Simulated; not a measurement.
# MgCl2O9H4KSc2, PBE: a self-consistent calculation at fixed positions

Program: an electronic-structure code (development build), plane waves with its own PAW datasets. The cell is a stack of two films. It was generated, and needn't be a real material.

## Input

Lengths are in Å, energies in eV and positions fractional. Keys for the starting density, mixing and convergence are left out.

```yaml
crystal:
  lattice:
    - [3.947911, -0.004391, 0.102527]
    - [0.280798, 5.935773, 0.000707]
    - [0.312039, -0.013398, 11.983899]
  atoms:
    - { symbol: Mg, position: [0.973535, 0.097832, 0.223205] }
    - { symbol: Cl, position: [0.434851, 0.289732, 0.327843] }
    - { symbol: Cl, position: [0.474006, 0.882817, 0.12312] }
    - { symbol: O, position: [0.955294, 0.363609, 0.118868] }
    - { symbol: O, position: [0.024317, 0.816169, 0.329686] }
    - { symbol: H, position: [0.929619, 0.533954, 0.141069] }
    - { symbol: H, position: [0.925828, 0.34597, 0.040115] }
    - { symbol: H, position: [0.055885, 0.635718, 0.309913] }
    - { symbol: H, position: [0.015548, 0.823313, 0.410114] }
    - { symbol: K, position: [0.409751, 0.497264, 0.893933] }
    - { symbol: Sc, position: [0.917877, 0.952012, 0.739978] }
    - { symbol: Sc, position: [0.933218, 0.506346, 0.543257] }
    - { symbol: O, position: [0.904447, 0.807816, 0.921685] }
    - { symbol: O, position: [0.925366, 0.192974, 0.875163] }
    - { symbol: O, position: [0.917692, 0.594712, 0.729866] }
    - { symbol: O, position: [0.901371, 0.850392, 0.549861] }
    - { symbol: O, position: [0.411087, 0.920659, 0.756895] }
    - { symbol: O, position: [0.425069, 0.500237, 0.533713] }
    - { symbol: O, position: [0.8222, 0.212113, 0.64594] }
kpoints:
  mp_grid: { grid: [5, 3, 2], shift: [0.5, 0.0, 0.5] }
magnetization:
  spin_polarized: false
scf:
  occupations: { method: fermi_dirac }
  lower_state_search: "off"
hamiltonian:
  pseudopotentials: { kind: paw }
  xc: pbe
basis:
  ecutwfc: 420
```

## Result

- Free energy: -15060.1661 eV per cell, -792.6403 eV per atom (its zero depends on the PAW datasets)
- Energy extrapolated to zero smearing: -15059.8625 eV per cell
- Valence electrons: 113
- k-points at the start of the run: 15
- Spin: not polarised

Electrons near each atom are the smooth valence density's integral over a sphere (radii in Å: Mg 1.40, Cl 1.28, O 0.95, H 0.66, K 1.40, Sc 1.40). The spheres may overlap, only waves up to 11 Å⁻¹ are summed, and the values aren't ionic charges.

| Atom | Electrons |
|---|---|
| Mg 1 | 9.05 |
| Cl 2 | 6.20 |
| Cl 3 | 6.17 |
| O 4 | 5.97 |
| O 5 | 5.92 |
| H 6 | 0.85 |
| H 7 | 1.05 |
| H 8 | 0.77 |
| H 9 | 1.07 |
| K 10 | 7.86 |
| Sc 11 | 10.28 |
| Sc 12 | 10.03 |
| O 13 | 5.24 |
| O 14 | 5.31 |
| O 15 | 5.37 |
| O 16 | 5.43 |
| O 17 | 5.50 |
| O 18 | 5.56 |
| O 19 | 5.42 |

Long-wave Fourier components of the smooth valence density, as its integral over the cell times exp(-iG·r), in electrons:

| h k l | d, Å | Re | Im |
|---|---|---|---|
| 0 0 1 | 11.972 | -5.00 | 13.5 |
| 0 0 2 | 5.986 | -13.0 | -5.02 |
| 0 1 0 | 5.936 | 2.91 | 2.87 |
| 0 1 -1 | 5.323 | 16.6 | -1.20 |
| 0 1 1 | 5.314 | -0.97 | -5.46 |
| 0 1 -2 | 4.220 | -20.4 | 3.61 |
| 0 1 2 | 4.210 | -27.9 | 3.75 |
| 0 0 3 | 3.991 | -10.6 | 10.9 |
| 1 0 0 | 3.940 | 29.3 | 12.9 |
| 1 0 1 | 3.801 | -14.0 | -0.07 |
| 1 0 -1 | 3.686 | 5.39 | -5.37 |
| 1 0 2 | 3.372 | 1.95 | -7.41 |
| 1 1 0 | 3.355 | 10.8 | 6.68 |
| 0 1 -3 | 3.315 | -0.73 | 9.62 |

This state isn't known to be the ground state.
